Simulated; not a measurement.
# V2O2, PBEsol +U: a self-consistent calculation at fixed positions

Program: an electronic-structure code (development build), plane waves with its own PAW datasets. The cell is a known structure type with other elements put in, at an estimated volume. It was generated, and needn't be a real material.

## Input

Lengths are in Å, energies in eV and positions fractional. Keys for the starting density, mixing and convergence are left out.

```yaml
crystal:
  lattice:
    - [4.35332775, 2.17666388, 2.17666388]
    - [2.17666388, 4.35332775, 2.17666388]
    - [2.17666388, 2.17666388, 4.35332775]
  atoms:
    - { symbol: V, position: [0.0, 0.0, 0.0], spin: 3.0 }
    - { symbol: V, position: [0.5, 0.5, 0.5], spin: -3.0 }
    - { symbol: O, position: [0.25, 0.25, 0.25] }
    - { symbol: O, position: [0.75, 0.75, 0.75] }
kpoints:
  mp_grid: { grid: [7, 7, 7], shift: [0.5, 0.5, 0.5] }
magnetization:
  spin_polarized: true
scf:
  occupations: { method: gaussian, width: 0.0132 }
hamiltonian:
  pseudopotentials: { kind: paw }
  xc: pbesol
  hubbard:
    projectors: all-electron-ortho-atomic
    sites: [{ species: V, l: d, u_eff: 1.8 }]
basis:
  ecutwfc: 420
```

## Result

- Free energy: -6891.7127 eV per cell, -1722.9282 eV per atom (its zero depends on the PAW datasets)
- Energy extrapolated to zero smearing: -6891.7127 eV per cell
- Valence electrons: 38
- k-points at the start of the run: 44
- Spin: collinear
- Total spin moment of the cell: about 0.0 μB

Electrons near each atom are the smooth valence density's integral over a sphere (radii in Å: V 1.40, O 0.95). The spheres may overlap, only waves up to 11 Å⁻¹ are summed, and the values aren't ionic charges. The spin moments are the program's own, from other spheres that don't overlap.

| Atom | Electrons | Spin moment, μB |
|---|---|---|
| V 1 | 12.32 | 2.18 |
| V 2 | 12.32 | -2.18 |
| O 3 | 5.72 | 0.00 |
| O 4 | 5.72 | 0.00 |

Long-wave Fourier components of the smooth valence density, as its integral over the cell times exp(-iG·r), in electrons:

| h k l | d, Å | Re | Im |
|---|---|---|---|
| 2 2 2 | 2.513 | 6.86 | 0.00 |
| 1 0 1 | 2.513 | 6.84 | 0.00 |
| 1 1 0 | 2.513 | 6.84 | 0.00 |
| 0 1 1 | 2.513 | 6.84 | 0.00 |
| 2 1 1 | 2.177 | 19.4 | 0.00 |
| 1 1 2 | 2.177 | 19.4 | 0.00 |
| 1 2 1 | 2.177 | 19.4 | 0.00 |
| 3 2 3 | 1.539 | 11.8 | 0.00 |
| 3 3 2 | 1.539 | 11.8 | 0.00 |
| 2 3 3 | 1.539 | 11.8 | 0.00 |
| 0 1 -1 | 1.539 | 11.7 | 0.00 |
| 1 0 -1 | 1.539 | 11.7 | 0.00 |
| 1 -1 0 | 1.539 | 11.7 | 0.00 |
| 4 3 3 | 1.313 | 3.17 | 0.00 |

This state isn't known to be the ground state.
